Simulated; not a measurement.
# Ba2CuBrO2, r2SCAN: a self-consistent calculation at fixed positions

Program: an electronic-structure code (development build), plane waves with its own PAW datasets. The cell is strained, with displaced atoms. It was generated, and needn't be a real material.

## Input

Lengths are in Å, energies in eV and positions fractional. Keys for the starting density, mixing and convergence are left out.

```yaml
crystal:
  lattice:
    - [4.37252, 0.165895, 0.030085]
    - [-2.042591, 3.640929, -0.005021]
    - [-2.06946, 1.18485, 9.844916]
  atoms:
    - { symbol: Ba, position: [0.769475, 0.252753, 0.240496] }
    - { symbol: Ba, position: [0.281009, 0.761725, 0.751179] }
    - { symbol: Cu, position: [0.523889, 0.500102, 0.502178] }
    - { symbol: Br, position: [0.0177, 0.000792, 0.001288] }
    - { symbol: O, position: [0.425694, 0.567331, 0.31289] }
    - { symbol: O, position: [0.528695, 0.42991, 0.687853] }
kpoints:
  mp_grid: { grid: [5, 5, 2], shift: [0.5, 0.5, 0.0] }
magnetization:
  spin_polarized: true
scf:
  occupations: { method: fermi_dirac }
hamiltonian:
  pseudopotentials: { kind: paw }
  xc: r2scan
basis:
  ecutwfc: 500
```

## Result

- Free energy: -22498.1873 eV per cell, -3749.6979 eV per atom (its zero depends on the PAW datasets)
- Energy extrapolated to zero smearing: -22498.1873 eV per cell
- Valence electrons: 58
- k-points at the start of the run: 26
- Spin: collinear, with every site's spin moment under 0.01 μB

Electrons near each atom are the smooth valence density's integral over a sphere (radii in Å: Ba 1.40, Cu 1.40, Br 1.40, O 0.95). The spheres may overlap, only waves up to 11 Å⁻¹ are summed, and the values aren't ionic charges.

| Atom | Electrons |
|---|---|
| Ba 1 | 7.37 |
| Ba 2 | 7.42 |
| Cu 3 | 18.92 |
| Br 4 | 6.14 |
| O 5 | 5.65 |
| O 6 | 5.70 |

Long-wave Fourier components of the smooth valence density, as its integral over the cell times exp(-iG·r), in electrons:

| h k l | d, Å | Re | Im |
|---|---|---|---|
| 0 0 1 | 9.856 | -15.9 | 0.22 |
| 0 0 2 | 4.928 | 1.50 | -1.16 |
| 1 0 0 | 3.868 | -21.8 | 0.53 |
| 1 0 -1 | 3.752 | 17.0 | 0.16 |
| 0 1 0 | 3.685 | -20.9 | -0.09 |
| 1 -1 -1 | 3.611 | -21.1 | 0.51 |
| 0 1 1 | 3.608 | 17.8 | -0.05 |
| 1 -1 0 | 3.544 | 17.4 | -0.75 |
| 1 0 1 | 3.466 | 28.2 | -3.98 |
| 0 1 -1 | 3.314 | 26.3 | -0.37 |
| 0 0 3 | 3.285 | -3.56 | 0.40 |
| 1 -1 -2 | 3.256 | 25.8 | -3.45 |
| 1 0 -2 | 3.231 | -7.57 | 2.25 |
| 0 1 2 | 3.153 | -9.07 | 0.36 |

This state isn't known to be the ground state.
